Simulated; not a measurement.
# RuLiRb2Cl6, r2SCAN: a self-consistent calculation at fixed positions

Program: an electronic-structure code (development build), plane waves with its own PAW datasets. The cell is a known structure type with other elements put in, at an estimated volume. It was generated, and needn't be a real material.

## Input

Lengths are in Å, energies in eV and positions fractional. Keys for the starting density, mixing and convergence are left out.

```yaml
crystal:
  lattice:
    - [0.0, 4.8873723, 4.8873723]
    - [4.8873723, 0.0, 4.8873723]
    - [4.8873723, 4.8873723, 0.0]
  atoms:
    - { symbol: Ru, position: [0.0, 0.0, 0.0], spin: 2.0 }
    - { symbol: Li, position: [0.5, 0.5, 0.5] }
    - { symbol: Rb, position: [0.25, 0.25, 0.25] }
    - { symbol: Rb, position: [0.75, 0.75, 0.75] }
    - { symbol: Cl, position: [0.752692024, 0.247307976, 0.247307976] }
    - { symbol: Cl, position: [0.247307976, 0.752692024, 0.752692024] }
    - { symbol: Cl, position: [0.247307976, 0.752692024, 0.247307976] }
    - { symbol: Cl, position: [0.752692024, 0.247307976, 0.752692024] }
    - { symbol: Cl, position: [0.247307976, 0.247307976, 0.752692024] }
    - { symbol: Cl, position: [0.752692024, 0.752692024, 0.247307976] }
kpoints:
  mp_grid: { grid: [3, 3, 3], shift: [0.0, 0.0, 0.0] }
magnetization:
  spin_polarized: true
scf:
  occupations: { method: fermi_dirac }
hamiltonian:
  pseudopotentials: { kind: paw }
  xc: r2scan
basis:
  ecutwfc: 500
```

## Result

- Free energy: -19169.1976 eV per cell, -1916.9198 eV per atom (its zero depends on the PAW datasets)
- Energy extrapolated to zero smearing: -19169.1213 eV per cell
- Valence electrons: 79
- k-points at the start of the run: 4
- Spin: collinear
- Total spin moment of the cell: about 1.0 μB

Electrons near each atom are the smooth valence density's integral over a sphere (radii in Å: Ru 1.40, Li 1.40, Rb 1.40, Cl 1.28). The spheres may overlap, only waves up to 11 Å⁻¹ are summed, and the values aren't ionic charges. The spin moments are the program's own, from other spheres that don't overlap.

| Atom | Electrons | Spin moment, μB |
|---|---|---|
| Ru 1 | 14.92 | 0.70 |
| Li 2 | 2.76 | 0.00 |
| Rb 3 | 7.46 | 0.00 |
| Rb 4 | 7.46 | 0.00 |
| Cl 5 | 6.26 | 0.03 |
| Cl 6 | 6.26 | 0.03 |
| Cl 7 | 6.26 | 0.03 |
| Cl 8 | 6.26 | 0.03 |
| Cl 9 | 6.26 | 0.03 |
| Cl 10 | 6.26 | 0.03 |

Long-wave Fourier components of the smooth valence density, as its integral over the cell times exp(-iG·r), in electrons:

| h k l | d, Å | Re | Im |
|---|---|---|---|
| 0 0 1 | 5.644 | 11.7 | 0.00 |
| 0 1 0 | 5.644 | 11.7 | 0.00 |
| 1 0 0 | 5.644 | 11.7 | 0.00 |
| 1 1 1 | 5.644 | 11.7 | 0.00 |
| 0 1 1 | 4.887 | 13.1 | 0.00 |
| 1 0 1 | 4.887 | 13.1 | 0.00 |
| 1 1 0 | 4.887 | 13.1 | 0.00 |
| 0 1 -1 | 3.456 | 13.9 | 0.00 |
| 1 0 -1 | 3.456 | 13.9 | 0.00 |
| 1 1 2 | 3.456 | 13.9 | 0.00 |
| 1 2 1 | 3.456 | 13.9 | 0.00 |
| 1 -1 0 | 3.456 | 13.9 | 0.00 |
| 2 1 1 | 3.456 | 13.9 | 0.00 |
| 0 1 2 | 2.947 | 7.52 | 0.00 |

A later search on this cell and these settings reached a state 3.2 meV per atom lower, so the state above isn't the ground state.
